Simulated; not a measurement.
# NdMn2Si2, PBE +U: a self-consistent calculation at fixed positions

Program: an electronic-structure code (development build), plane waves with its own PAW datasets. The cell matches entry 1008546 of the Crystallography Open Database, at 0.998 times its volume per atom.

## Input

Lengths are in Å, energies in eV and positions fractional. Keys for the starting density, mixing and convergence are left out.

```yaml
crystal:
  lattice:
    - [-1.99752113, 1.99752113, 5.25111232]
    - [1.99752113, -1.99752113, 5.25111232]
    - [1.99752113, 1.99752113, -5.25111232]
  atoms:
    - { symbol: Nd, position: [0.0, 0.0, 0.0] }
    - { symbol: Mn, position: [0.75, 0.25, 0.5] }
    - { symbol: Mn, position: [0.25, 0.75, 0.5] }
    - { symbol: Si, position: [0.3806, 0.3806, 0.0] }
    - { symbol: Si, position: [0.6194, 0.6194, 0.0] }
kpoints:
  mp_grid: { grid: [5, 5, 6], shift: [0.5, 0.5, 0.5] }
magnetization:
  spin_polarized: true
scf:
  occupations: { method: methfessel_paxton, width: 0.1822 }
hamiltonian:
  pseudopotentials: { kind: paw }
  xc: pbe
  hubbard:
    projectors: all-electron-ortho-atomic
    sites:
      - { species: Mn, l: d, u_eff: 6.3 }
      - { species: Nd, l: f, u_eff: 6.53 }
basis:
  ecutwfc: 420
```

## Result

- Free energy: -16395.8985 eV per cell, -3279.1797 eV per atom (its zero depends on the PAW datasets)
- Energy extrapolated to zero smearing: -16395.8980 eV per cell
- Valence electrons: 52
- k-points at the start of the run: 75 (the crystal's symmetry wasn't imposed)
- Spin: collinear
- Total spin moment of the cell: about 5.2 μB

Electrons near each atom are the smooth valence density's integral over a sphere (radii in Å: Nd 1.40, Mn 1.40, Si 1.40). The spheres may overlap, only waves up to 11 Å⁻¹ are summed, and the values aren't ionic charges. The spin moments are the program's own, from other spheres that don't overlap.

| Atom | Electrons | Spin moment, μB |
|---|---|---|
| Nd 1 | 11.58 | -3.06 |
| Mn 2 | 14.52 | 4.04 |
| Mn 3 | 14.52 | 4.04 |
| Si 4 | 3.78 | -0.12 |
| Si 5 | 3.78 | -0.12 |

Long-wave Fourier components of the smooth valence density, as its integral over the cell times exp(-iG·r), in electrons:

| h k l | d, Å | Re | Im |
|---|---|---|---|
| 1 1 -1 | 5.251 | -15.1 | 0.00 |
| 0 1 0 | 3.734 | 5.62 | 0.00 |
| 0 1 -1 | 3.734 | 5.62 | 0.00 |
| 1 0 0 | 3.734 | 5.62 | 0.00 |
| 1 0 -1 | 3.734 | 5.62 | 0.00 |
| 1 -1 0 | 2.825 | -12.1 | 0.00 |
| 0 0 1 | 2.825 | -12.1 | 0.00 |
| 1 2 -1 | 2.633 | 6.33 | 0.00 |
| 1 2 -2 | 2.633 | 6.33 | 0.00 |
| 2 1 -1 | 2.633 | 6.33 | 0.00 |
| 2 1 -2 | 2.633 | 6.33 | 0.00 |
| 2 2 -2 | 2.626 | 22.7 | 0.00 |
| 0 2 -1 | 2.488 | 23.1 | 0.00 |
| 1 1 0 | 2.488 | 23.1 | 0.00 |

This state isn't known to be the ground state. An open f shell has many self-consistent states, and a run often ends in a higher one.
